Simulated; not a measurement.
# SbSi2Ru2, a composed functional +U: a self-consistent calculation at fixed positions

Program: an electronic-structure code (development build), plane waves with its own PAW datasets. The cell is a known structure type with other elements put in, then strained and with its atoms displaced. It was generated, and needn't be a real material.

## Input

Lengths are in Å, energies in eV and positions fractional. Keys for the starting density, mixing and convergence are left out.

```yaml
crystal:
  lattice:
    - [0.027497, 4.250386, 0.020924]
    - [4.224003, 0.027497, 0.009773]
    - [2.114322, 2.114472, -4.876593]
  atoms:
    - { symbol: Sb, position: [0.006797, 0.043173, 0.990812] }
    - { symbol: Si, position: [0.358595, 0.371917, 0.280424] }
    - { symbol: Si, position: [0.653936, 0.620188, 0.725967] }
    - { symbol: Ru, position: [0.740265, 0.248901, 0.514346] }
    - { symbol: Ru, position: [0.246199, 0.768971, 0.500859] }
kpoints:
  mp_grid: { grid: [5, 5, 4], shift: [0.0, 0.5, 0.0] }
magnetization:
  spin_polarized: false
scf:
  occupations: { method: fermi_dirac }
  lower_state_search: "off"
hamiltonian:
  pseudopotentials: { kind: paw }
  xc: { exchange: { pbe: 0.74, slater: 0.26 }, correlation: pbesol }
  hubbard: { projectors: atomic, sites: [{ species: Ru, l: d, u_eff: 2.46 }] }
basis:
  ecutwfc: 420
```

## Result

- Free energy: -19378.3088 eV per cell, -3875.6618 eV per atom (its zero depends on the PAW datasets)
- Energy extrapolated to zero smearing: -19378.2750 eV per cell
- Valence electrons: 55
- k-points at the start of the run: 51
- Spin: not polarised

Electrons near each atom are the smooth valence density's integral over a sphere (radii in Å: Sb 1.40, Si 1.40, Ru 1.40). The spheres may overlap, only waves up to 11 Å⁻¹ are summed, and the values aren't ionic charges.

| Atom | Electrons |
|---|---|
| Sb 1 | 12.83 |
| Si 2 | 3.73 |
| Si 3 | 3.83 |
| Ru 4 | 15.46 |
| Ru 5 | 15.45 |

Eigenvalues of the Hubbard occupation matrices (for one spin):

- Ru 4 4d: 0.77 0.85 0.87 0.88 0.90
- Ru 5 4d: 0.77 0.85 0.87 0.88 0.90

Long-wave Fourier components of the smooth valence density, as its integral over the cell times exp(-iG·r), in electrons:

| h k l | d, Å | Re | Im |
|---|---|---|---|
| 0 0 1 | 4.892 | -15.3 | 1.96 |
| 1 0 0 | 3.912 | 7.90 | -0.38 |
| 0 1 0 | 3.884 | 9.02 | -2.96 |
| 1 0 1 | 3.884 | 7.44 | 0.31 |
| 0 1 1 | 3.871 | 7.72 | -2.19 |
| 1 1 1 | 3.015 | -8.82 | -1.10 |
| 1 -1 0 | 2.977 | -8.65 | -0.10 |
| 1 0 -1 | 2.600 | 9.91 | -0.71 |
| 0 1 -1 | 2.587 | 6.62 | -2.41 |
| 1 1 0 | 2.579 | 23.6 | -2.58 |
| 0 1 2 | 2.576 | 8.36 | -1.14 |
| 1 0 2 | 2.575 | 9.84 | 0.41 |
| 1 1 2 | 2.555 | 23.5 | -3.29 |
| 1 -1 -1 | 2.547 | 23.2 | 3.74 |

This state isn't known to be the ground state.
